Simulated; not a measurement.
# Cs2Sb2O4, a composed functional: a self-consistent calculation at fixed positions

Program: an electronic-structure code (development build), plane waves with its own PAW datasets. The cell is a known structure type with other elements put in, at an estimated volume, with no exact symmetry. It was generated, and needn't be a real material.

## Input

Lengths are in Å, energies in eV and positions fractional. Keys for the starting density, mixing and convergence are left out.

```yaml
crystal:
  lattice:
    - [3.92120142, 4.77173762, 0.02554497]
    - [3.9282785, -4.77760574, 0.03449289]
    - [2.81970198, 0.00220029, -4.61195978]
  atoms:
    - { symbol: Cs, position: [0.659599, 0.376547, 0.7464] }
    - { symbol: Cs, position: [0.359031, 0.661748, 0.229816] }
    - { symbol: Sb, position: [0.075396, 0.918748, 0.742245] }
    - { symbol: Sb, position: [0.934918, 0.091988, 0.247879] }
    - { symbol: O, position: [0.78479, 0.868523, 0.723804] }
    - { symbol: O, position: [0.129592, 0.219629, 0.813392] }
    - { symbol: O, position: [0.211681, 0.139479, 0.268883] }
    - { symbol: O, position: [0.861769, 0.775383, 0.242385] }
kpoints:
  mp_grid: { grid: [4, 3, 4], shift: [0.5, 0.5, 0.5] }
magnetization:
  spin_polarized: false
scf:
  occupations: { method: methfessel_paxton, width: 0.1571 }
  lower_state_search: "off"
hamiltonian:
  pseudopotentials: { kind: paw }
  xc: { exchange: rpw86, correlation: pbe }
basis:
  ecutwfc: 420
```

## Result

- Free energy: -26813.5597 eV per cell, -3351.6950 eV per atom (its zero depends on the PAW datasets)
- Energy extrapolated to zero smearing: -26813.5597 eV per cell
- Valence electrons: 72
- k-points at the start of the run: 24
- Spin: not polarised

Electrons near each atom are the smooth valence density's integral over a sphere (radii in Å: Cs 1.40, Sb 1.40, O 0.95). The spheres may overlap, only waves up to 11 Å⁻¹ are summed, and the values aren't ionic charges.

| Atom | Electrons |
|---|---|
| Cs 1 | 6.72 |
| Cs 2 | 6.71 |
| Sb 3 | 13.64 |
| Sb 4 | 14.14 |
| O 5 | 5.83 |
| O 6 | 5.74 |
| O 7 | 5.89 |
| O 8 | 5.72 |

Long-wave Fourier components of the smooth valence density, as the integral over the cell of the density times exp(-iG·r), in electrons:

| h k l | d, Å | Re | Im |
|---|---|---|---|
| 0 1 0 | 5.506 | 22.6 | 0.05 |
| 1 0 0 | 5.494 | 24.9 | 0.02 |
| 1 -1 0 | 4.775 | 28.6 | 0.28 |
| 1 0 1 | 4.633 | -1.00 | -1.98 |
| 0 0 1 | 4.633 | 0.98 | -0.48 |
| 0 1 1 | 4.632 | -2.52 | -2.07 |
| 1 1 1 | 3.811 | -2.59 | -0.92 |
| 1 1 0 | 3.364 | 14.6 | -2.70 |
| 1 -1 1 | 3.328 | 13.8 | 1.58 |
| 1 -1 -1 | 3.322 | -13.2 | 1.82 |
| 0 1 -1 | 2.981 | 2.00 | -1.50 |
| 0 2 1 | 2.980 | -29.2 | 1.65 |
| 2 0 1 | 2.977 | 24.7 | -1.82 |
| 1 0 -1 | 2.977 | -0.18 | -1.23 |

This state isn't known to be the ground state.
